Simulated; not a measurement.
# Co2O4H2, PBE +U: a self-consistent calculation at fixed positions

Program: an electronic-structure code (development build), plane waves with its own PAW datasets. The cell matches entry 9009885 of the Crystallography Open Database, at 0.970 times its volume per atom.

## Input

Lengths are in Å, energies in eV and positions fractional. Keys for the starting density, mixing and convergence are left out.

```yaml
crystal:
  lattice:
    - [0.0, 1.63116006, 8.81297241]
    - [-1.41262405, -0.81558003, 8.81297241]
    - [1.41262405, -0.81558003, 8.81297241]
  atoms:
    - { symbol: Co, position: [0.0, 0.0, 0.0] }
    - { symbol: Co, position: [0.5, 0.5, 0.5] }
    - { symbol: O, position: [0.20255, 0.20255, 0.20255] }
    - { symbol: O, position: [0.70255, 0.70255, 0.70255] }
    - { symbol: O, position: [0.29745, 0.29745, 0.29745] }
    - { symbol: O, position: [0.79745, 0.79745, 0.79745] }
    - { symbol: H, position: [0.25, 0.25, 0.25] }
    - { symbol: H, position: [0.75, 0.75, 0.75] }
kpoints:
  mp_grid: { grid: [7, 7, 7], shift: [0.0, 0.0, 0.0] }
magnetization:
  spin_polarized: true
scf:
  occupations: { method: fermi_dirac, width: 0.0468 }
hamiltonian:
  pseudopotentials: { kind: paw }
  xc: pbe
  hubbard:
    projectors: all-electron-ortho-atomic
    sites: [{ species: Co, l: d, u_eff: 4.88 }]
basis:
  ecutwfc: 420
```

## Result

- Free energy: -12547.2547 eV per cell, -1568.4068 eV per atom (its zero depends on the PAW datasets)
- Energy extrapolated to zero smearing: -12547.2547 eV per cell
- Valence electrons: 60
- k-points at the start of the run: 44
- Spin: collinear, with every site's spin moment under 0.01 μB

Electrons near each atom are the smooth valence density's integral over a sphere (radii in Å: Co 1.39, O 0.95, H 0.66). The spheres may overlap, only waves up to 11 Å⁻¹ are summed, and the values aren't ionic charges.

| Atom | Electrons |
|---|---|
| Co 1 | 18.16 |
| Co 2 | 18.16 |
| O 3 | 5.81 |
| O 4 | 5.81 |
| O 5 | 5.81 |
| O 6 | 5.81 |
| H 7 | 0.73 |
| H 8 | 0.73 |

Long-wave Fourier components of the smooth valence density, as its integral over the cell times exp(-iG·r), in electrons:

| h k l | d, Å | Re | Im |
|---|---|---|---|
| 2 2 2 | 4.407 | 32.0 | 0.00 |
| 1 0 1 | 2.406 | 8.78 | 0.00 |
| 1 1 0 | 2.406 | 8.78 | 0.00 |
| 0 1 1 | 2.406 | 8.78 | 0.00 |
| 1 1 2 | 2.295 | 27.3 | 0.00 |
| 1 2 1 | 2.295 | 27.3 | 0.00 |
| 2 1 1 | 2.295 | 27.3 | 0.00 |
| 4 4 4 | 2.203 | 8.91 | 0.00 |
| 2 3 3 | 1.966 | 10.9 | 0.00 |
| 3 2 3 | 1.966 | 10.9 | 0.00 |
| 3 3 2 | 1.966 | 10.9 | 0.00 |
| 3 3 4 | 1.796 | 26.8 | 0.00 |
| 3 4 3 | 1.796 | 26.8 | 0.00 |
| 4 3 3 | 1.796 | 26.8 | 0.00 |

This state isn't known to be the ground state.
